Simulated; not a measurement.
# Nd2Cu2Si2Ir2Cl4, revPBE: a self-consistent calculation at fixed positions

Program: an electronic-structure code (development build), plane waves with its own PAW datasets. The cell is a stack of two films. It was generated, and needn't be a real material.

## Input

Lengths are in Å, energies in eV and positions fractional. Keys for the starting density, mixing and convergence are left out.

```yaml
crystal:
  lattice:
    - [3.924059, -0.042489, -0.052671]
    - [-2.041682, 7.418707, 0.059407]
    - [-0.125865, 0.042156, 9.284322]
  atoms:
    - { symbol: Nd, position: [0.499806, 0.848906, 0.121978] }
    - { symbol: Nd, position: [0.305891, 0.436157, 0.331793] }
    - { symbol: Cu, position: [0.900382, 0.591633, 0.081124] }
    - { symbol: Cu, position: [0.135414, 0.108264, 0.151855] }
    - { symbol: Si, position: [0.707507, 0.189594, 0.303248] }
    - { symbol: Si, position: [0.924482, 0.700273, 0.374719] }
    - { symbol: Ir, position: [0.444062, 0.712599, 0.613594] }
    - { symbol: Ir, position: [0.00411, 0.803567, 0.861317] }
    - { symbol: Cl, position: [0.818222, 0.446481, 0.558266] }
    - { symbol: Cl, position: [0.377628, 0.534663, 0.793696] }
    - { symbol: Cl, position: [0.092837, 0.992286, 0.671272] }
    - { symbol: Cl, position: [0.641074, 0.073906, 0.919603] }
kpoints:
  mp_grid: { grid: [5, 3, 2], shift: [0.5, 0.0, 0.5] }
magnetization:
  spin_polarized: false
scf:
  occupations: { method: methfessel_paxton, width: 0.1168 }
  lower_state_search: "off"
hamiltonian:
  pseudopotentials: { kind: paw }
  xc: revpbe
basis:
  ecutwfc: 420
```

## Result

- Free energy: -57421.1328 eV per cell, -4785.0944 eV per atom (its zero depends on the PAW datasets)
- Energy extrapolated to zero smearing: -57421.1330 eV per cell
- Valence electrons: 136
- k-points at the start of the run: 15
- Spin: not polarised

Electrons near each atom are the smooth valence density's integral over a sphere (radii in Å: Nd 1.40, Cu 1.40, Si 1.40, Ir 1.40, Cl 1.28). The spheres may overlap, only waves up to 11 Å⁻¹ are summed, and the values aren't ionic charges.

| Atom | Electrons |
|---|---|
| Nd 1 | 11.73 |
| Nd 2 | 11.77 |
| Cu 3 | 18.42 |
| Cu 4 | 18.48 |
| Si 5 | 3.30 |
| Si 6 | 3.10 |
| Ir 7 | 15.83 |
| Ir 8 | 15.80 |
| Cl 9 | 6.23 |
| Cl 10 | 6.37 |
| Cl 11 | 6.28 |
| Cl 12 | 6.23 |

Long-wave Fourier components of the smooth valence density, as its integral over the cell times exp(-iG·r), in electrons:

| h k l | d, Å | Re | Im |
|---|---|---|---|
| 0 0 1 | 9.281 | 22.5 | -9.49 |
| 0 1 0 | 7.396 | -3.57 | 30.0 |
| 0 1 1 | 5.809 | -5.72 | 9.19 |
| 0 1 -1 | 5.760 | 37.6 | 5.63 |
| 0 0 2 | 4.641 | -4.47 | -28.4 |
| 0 1 2 | 3.946 | -0.22 | 2.63 |
| 0 1 -2 | 3.916 | -16.1 | 13.5 |
| 1 -1 0 | 3.812 | 10.3 | -6.04 |
| 1 0 0 | 3.771 | 13.6 | -10.3 |
| 0 2 0 | 3.698 | 4.83 | -18.6 |
| 1 -1 -1 | 3.561 | 0.63 | -14.8 |
| 1 0 -1 | 3.523 | 25.6 | 12.3 |
| 1 -1 1 | 3.491 | -0.94 | -26.2 |
| 1 0 1 | 3.466 | 15.9 | 0.00 |

This state isn't known to be the ground state.
